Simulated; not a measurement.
# MgCl2O2H4, a composed functional: a self-consistent calculation at fixed positions

Program: an electronic-structure code (development build), plane waves with its own PAW datasets. The cell is a crystal's, with a point defect. It was generated, and needn't be a real material.

## Input

Lengths are in Å, energies in eV and positions fractional. Keys for the starting density, mixing and convergence are left out.

```yaml
crystal:
  lattice:
    - [3.807962, 4.280253, 0.041962]
    - [3.891336, -4.352485, -0.172336]
    - [0.627899, -0.095523, -3.553641]
  atoms:
    - { symbol: Mg, position: [0.004616, 0.016373, 0.002006] }
    - { symbol: Cl, position: [0.224868, 0.232188, 0.4544] }
    - { symbol: O, position: [0.749713, 0.774889, 0.573013] }
    - { symbol: O, position: [0.254857, 0.748482, 0.978545] }
    - { symbol: Cl, position: [0.795119, 0.237464, 0.99766] }
    - { symbol: H, position: [0.401512, 0.816359, 0.961799] }
    - { symbol: H, position: [0.199584, 0.60805, 0.02346] }
    - { symbol: H, position: [0.606627, 0.18653, 0.005837] }
    - { symbol: H, position: [0.811875, 0.419082, 0.002546] }
kpoints:
  mp_grid: { grid: [3, 3, 5], shift: [0.5, 0.5, 0.5] }
magnetization:
  spin_polarized: false
scf:
  occupations: { method: fermi_dirac }
  lower_state_search: "off"
hamiltonian:
  pseudopotentials: { kind: paw }
  xc: { exchange: r2scan, correlation: pbesol }
basis:
  ecutwfc: 500
```

## Result

- Free energy: -5297.8281 eV per cell, -588.6476 eV per atom (its zero depends on the PAW datasets)
- Energy extrapolated to zero smearing: -5297.8251 eV per cell
- Valence electrons: 40
- k-points at the start of the run: 23
- Spin: not polarised

Electrons near each atom are the smooth valence density's integral over a sphere (radii in Å: Mg 1.40, Cl 1.28, O 0.95, H 0.66). The spheres may overlap, only waves up to 11 Å⁻¹ are summed, and the values aren't ionic charges.

| Atom | Electrons |
|---|---|
| Mg 1 | 9.73 |
| Cl 2 | 6.32 |
| O 3 | 5.44 |
| O 4 | 6.26 |
| Cl 5 | 7.13 |
| H 6 | 1.29 |
| H 7 | 1.48 |
| H 8 | 1.07 |
| H 9 | 1.12 |

Long-wave Fourier components of the smooth valence density, as its integral over the cell times exp(-iG·r), in electrons:

| h k l | d, Å | Re | Im |
|---|---|---|---|
| 0 1 0 | 5.712 | 9.95 | -0.49 |
| 1 0 0 | 5.657 | 10.3 | -0.39 |
| 1 -1 0 | 4.312 | 6.55 | 3.65 |
| 1 1 0 | 3.779 | 8.19 | -2.51 |
| 0 0 1 | 3.539 | 9.96 | 1.70 |
| 0 1 1 | 3.279 | 1.99 | -0.12 |
| 1 0 1 | 3.160 | 4.50 | -2.18 |
| 1 1 1 | 2.870 | 21.7 | -1.92 |
| 1 0 -1 | 2.863 | 9.06 | -1.83 |
| 0 2 0 | 2.856 | -8.72 | -1.54 |
| 2 0 0 | 2.829 | -8.26 | 0.58 |
| 1 -1 -1 | 2.805 | -8.55 | 0.67 |
| 0 1 -1 | 2.796 | 9.03 | -0.54 |
| 1 -2 0 | 2.695 | 8.07 | 2.02 |

This state isn't known to be the ground state.
